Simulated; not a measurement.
# O6Sr2CuTe, PBE: a self-consistent calculation at fixed positions

Program: an electronic-structure code (development build), plane waves with its own PAW datasets. The cell is strained, with displaced atoms. It was generated, and needn't be a real material.

## Input

Lengths are in Å, energies in eV and positions fractional. Keys for the starting density, mixing and convergence are left out.

```yaml
crystal:
  lattice:
    - [0.062067, 5.509143, 0.030072]
    - [5.428147, 0.062067, 0.00851]
    - [2.738474, 2.762165, -4.329817]
  atoms:
    - { symbol: O, position: [0.176193, 0.333303, 0.033408] }
    - { symbol: O, position: [0.346701, 0.796387, 0.968918] }
    - { symbol: O, position: [0.81344, 0.697491, 0.004721] }
    - { symbol: O, position: [0.701214, 0.203187, 0.004873] }
    - { symbol: O, position: [0.255764, 0.272932, 0.468367] }
    - { symbol: O, position: [0.735728, 0.709083, 0.547578] }
    - { symbol: Sr, position: [0.751512, 0.265536, 0.497195] }
    - { symbol: Sr, position: [0.224772, 0.75027, 0.500189] }
    - { symbol: Cu, position: [0.019879, 0.000368, 0.010215] }
    - { symbol: Te, position: [0.498585, 0.495087, 0.978898] }
kpoints:
  mp_grid: { grid: [4, 4, 4], shift: [0.5, 0.0, 0.0] }
magnetization:
  spin_polarized: false
scf:
  occupations: { method: fermi_dirac }
  lower_state_search: "off"
hamiltonian:
  pseudopotentials: { kind: paw }
  xc: pbe
basis:
  ecutwfc: 420
```

## Result

- Free energy: -24099.4141 eV per cell, -2409.9414 eV per atom (its zero depends on the PAW datasets)
- Energy extrapolated to zero smearing: -24099.3436 eV per cell
- Valence electrons: 91
- k-points at the start of the run: 32
- Spin: not polarised

Electrons near each atom are the smooth valence density's integral over a sphere (radii in Å: O 0.95, Sr 1.40, Cu 1.40, Te 1.40). The spheres may overlap, only waves up to 11 Å⁻¹ are summed, and the values aren't ionic charges.

| Atom | Electrons |
|---|---|
| O 1 | 5.81 |
| O 2 | 5.82 |
| O 3 | 5.61 |
| O 4 | 5.72 |
| O 5 | 5.62 |
| O 6 | 5.76 |
| Sr 7 | 8.09 |
| Sr 8 | 8.04 |
| Cu 9 | 18.51 |
| Te 10 | 15.53 |

Long-wave Fourier components of the smooth valence density, as its integral over the cell times exp(-iG·r), in electrons:

| h k l | d, Å | Re | Im |
|---|---|---|---|
| 1 0 0 | 4.676 | 4.70 | -1.23 |
| 1 0 1 | 4.631 | 1.33 | -4.82 |
| 0 1 0 | 4.610 | 0.43 | -0.07 |
| 0 1 1 | 4.598 | 1.42 | -1.61 |
| 0 0 1 | 4.349 | 25.5 | 0.50 |
| 1 1 1 | 3.910 | 22.9 | 0.13 |
| 1 -1 0 | 3.823 | 21.5 | -1.59 |
| 1 1 0 | 2.922 | 20.9 | -2.38 |
| 1 1 2 | 2.894 | 21.8 | 2.30 |
| 1 -1 -1 | 2.879 | 19.6 | 1.92 |
| 1 -1 1 | 2.863 | 20.8 | 0.81 |
| 2 0 1 | 2.754 | 26.4 | -0.12 |
| 0 2 1 | 2.713 | 26.3 | 1.37 |
| 1 0 -1 | 2.577 | 6.96 | 1.82 |

This state isn't known to be the ground state.
